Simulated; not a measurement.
# TmZn, PBE: a self-consistent calculation at fixed positions

Program: an electronic-structure code (development build), plane waves with its own PAW datasets. The cell is a known structure type with other elements put in, then strained and with its atoms displaced. It was generated, and needn't be a real material.

## Input

Lengths are in Å, energies in eV and positions fractional. Keys for the starting density, mixing and convergence are left out.

```yaml
crystal:
  lattice:
    - [3.22598, -0.045882, -0.027096]
    - [-0.045882, 3.298829, 0.03391]
    - [-0.027096, 0.03391, 3.25886]
  atoms:
    - { symbol: Tm, position: [0.539011, 0.562255, 0.540353] }
    - { symbol: Zn, position: [0.110127, 0.999743, 0.056335] }
kpoints:
  mp_grid: { grid: [6, 6, 6], shift: [0.0, 0.0, 0.5] }
magnetization:
  spin_polarized: false
scf:
  occupations: { method: fermi_dirac }
  lower_state_search: "off"
hamiltonian:
  pseudopotentials: { kind: paw }
  xc: pbe
basis:
  ecutwfc: 420
```

## Result

- Free energy: -16230.1705 eV per cell, -8115.0853 eV per atom (its zero depends on the PAW datasets)
- Energy extrapolated to zero smearing: -16230.0172 eV per cell
- Valence electrons: 35
- k-points at the start of the run: 108
- Spin: not polarised

Electrons near each atom are the smooth valence density's integral over a sphere (radii in Å: Tm 1.40, Zn 1.40). The spheres may overlap, only waves up to 11 Å⁻¹ are summed, and the values aren't ionic charges.

| Atom | Electrons |
|---|---|
| Tm 1 | 21.19 |
| Zn 2 | 11.62 |

Long-wave Fourier components of the smooth valence density, as its integral over the cell times exp(-iG·r), in electrons:

| h k l | d, Å | Re | Im |
|---|---|---|---|
| 0 1 0 | 3.297 | -6.46 | 6.38 |
| 0 0 1 | 3.258 | -7.69 | 1.07 |
| 1 0 0 | 3.225 | -9.17 | -1.65 |
| 0 1 1 | 2.341 | 17.4 | -10.5 |
| 1 -1 0 | 2.338 | 18.7 | -2.64 |
| 1 0 -1 | 2.311 | 19.9 | -2.24 |
| 0 1 -1 | 2.294 | 19.6 | 0.66 |
| 1 1 0 | 2.274 | 15.9 | -12.2 |
| 1 0 1 | 2.273 | 14.9 | -12.3 |
| 1 -1 -1 | 1.924 | -4.64 | -6.40 |
| 1 -1 1 | 1.877 | -7.93 | -3.97 |
| 1 1 1 | 1.867 | -3.88 | 3.34 |
| 1 1 -1 | 1.863 | -4.50 | 2.11 |
| 0 2 0 | 1.649 | 11.9 | -6.52 |

This state isn't known to be the ground state.
